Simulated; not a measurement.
# PrC2, PBE: a self-consistent calculation at fixed positions

Program: an electronic-structure code (development build), plane waves with its own PAW datasets. The cell is a known structure type with other elements put in, then strained and with its atoms displaced. It was generated, and needn't be a real material.

## Input

Lengths are in Å, energies in eV and positions fractional. Keys for the starting density, mixing and convergence are left out.

```yaml
crystal:
  lattice:
    - [-0.007539, 3.978289, -0.013177]
    - [3.962378, -0.007539, -0.004781]
    - [1.981414, 1.996382, -3.326894]
  atoms:
    - { symbol: Pr, position: [0.99633, 0.00225, 0.008049] }
    - { symbol: C, position: [0.381807, 0.40923, 0.20505] }
    - { symbol: C, position: [0.565881, 0.572533, 0.835965] }
kpoints:
  mp_grid: { grid: [5, 5, 5], shift: [0.5, 0.5, 0.5] }
magnetization:
  spin_polarized: false
scf:
  occupations: { method: fermi_dirac }
  lower_state_search: "off"
hamiltonian:
  pseudopotentials: { kind: paw }
  xc: pbe
basis:
  ecutwfc: 420
```

## Result

- Free energy: -7436.0478 eV per cell, -2478.6826 eV per atom (its zero depends on the PAW datasets)
- Energy extrapolated to zero smearing: -7435.8327 eV per cell
- Valence electrons: 21
- k-points at the start of the run: 63
- Spin: not polarised

Electrons near each atom are the smooth valence density's integral over a sphere (radii in Å: Pr 1.40, C 1.06). The spheres may overlap, only waves up to 11 Å⁻¹ are summed, and the values aren't ionic charges.

| Atom | Electrons |
|---|---|
| Pr 1 | 10.32 |
| C 2 | 4.32 |
| C 3 | 4.32 |

Long-wave Fourier components of the smooth valence density, as its integral over the cell times exp(-iG·r), in electrons:

| h k l | d, Å | Re | Im |
|---|---|---|---|
| 1 0 1 | 3.422 | 2.12 | -0.35 |
| 0 1 1 | 3.406 | 2.32 | -0.12 |
| 1 0 0 | 3.402 | 2.15 | -0.59 |
| 0 1 0 | 3.398 | 1.89 | -0.36 |
| 0 0 1 | 3.318 | 8.18 | -0.56 |
| 1 -1 0 | 2.813 | 9.57 | 0.67 |
| 1 1 1 | 2.802 | 9.52 | 0.21 |
| 1 -1 1 | 2.149 | 4.31 | -0.07 |
| 1 1 2 | 2.147 | 3.93 | -0.31 |
| 1 -1 -1 | 2.142 | 3.90 | 0.48 |
| 1 1 0 | 2.134 | 4.22 | 0.31 |
| 2 0 1 | 1.989 | 4.81 | 0.48 |
| 0 2 1 | 1.981 | 4.78 | -0.22 |
| 1 0 2 | 1.939 | 2.51 | -0.21 |

This state isn't known to be the ground state.
